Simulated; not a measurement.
# Ni3Ta, PBE0: a self-consistent calculation at fixed positions

Program: an electronic-structure code (development build), plane waves with its own PAW datasets. The cell matches entry 1522612 of the Crystallography Open Database, at 1.041 times its volume per atom.

## Input

Lengths are in Å, energies in eV and positions fractional. Keys for the starting density, mixing and convergence are left out.

```yaml
crystal:
  lattice:
    - [0.0, 3.675841, 0.0]
    - [3.675841, 0.0, 0.0]
    - [1.837921, 1.837921, -3.777695]
  atoms:
    - { symbol: Ni, position: [0.75, 0.25, 0.5], spin: 2.0 }
    - { symbol: Ni, position: [0.25, 0.75, 0.5], spin: 2.0 }
    - { symbol: Ta, position: [0.0, 0.0, 0.0] }
    - { symbol: Ni, position: [0.5, 0.5, 0.0], spin: 2.0 }
kpoints:
  mp_grid: { grid: [5, 5, 5], shift: [0, 0, 0] }
magnetization:
  spin_polarized: true
scf:
  occupations: { method: fermi_dirac }
hamiltonian:
  pseudopotentials: { kind: paw }
  xc: pbe0
basis:
  ecutwfc: 420
```

## Result

- Free energy: -27444.7637 eV per cell, -6861.1909 eV per atom (its zero depends on the PAW datasets)
- Energy extrapolated to zero smearing: -27444.7532 eV per cell
- Valence electrons: 67
- k-points at the start of the run: 18
- Spin: collinear, with every site's spin moment under 0.01 μB

Electrons near each atom are the smooth valence density's integral over a sphere (radii in Å: Ni 1.38, Ta 1.40). The spheres may overlap, only waves up to 11 Å⁻¹ are summed, and the values aren't ionic charges.

| Atom | Electrons |
|---|---|
| Ni 1 | 17.97 |
| Ni 2 | 17.97 |
| Ta 3 | 11.15 |
| Ni 4 | 17.96 |

Long-wave Fourier components of the smooth valence density, as its integral over the cell times exp(-iG·r), in electrons:

| h k l | d, Å | Re | Im |
|---|---|---|---|
| 0 0 1 | 3.778 | -6.90 | 0.00 |
| 0 1 0 | 3.305 | -7.11 | 0.00 |
| 0 1 1 | 3.305 | -7.11 | 0.00 |
| 1 0 0 | 3.305 | -7.11 | 0.00 |
| 1 0 1 | 3.305 | -7.11 | 0.00 |
| 1 -1 0 | 2.599 | -7.31 | 0.00 |
| 1 1 1 | 2.599 | -7.31 | 0.00 |
| 1 1 2 | 2.141 | 37.1 | 0.00 |
| 1 1 0 | 2.141 | 37.1 | 0.00 |
| 1 -1 1 | 2.141 | 37.1 | 0.00 |
| 1 -1 -1 | 2.141 | 37.1 | 0.00 |
| 0 1 2 | 2.078 | -7.17 | 0.00 |
| 0 1 -1 | 2.078 | -7.17 | 0.00 |
| 1 0 2 | 2.078 | -7.17 | 0.00 |

This state isn't known to be the ground state.
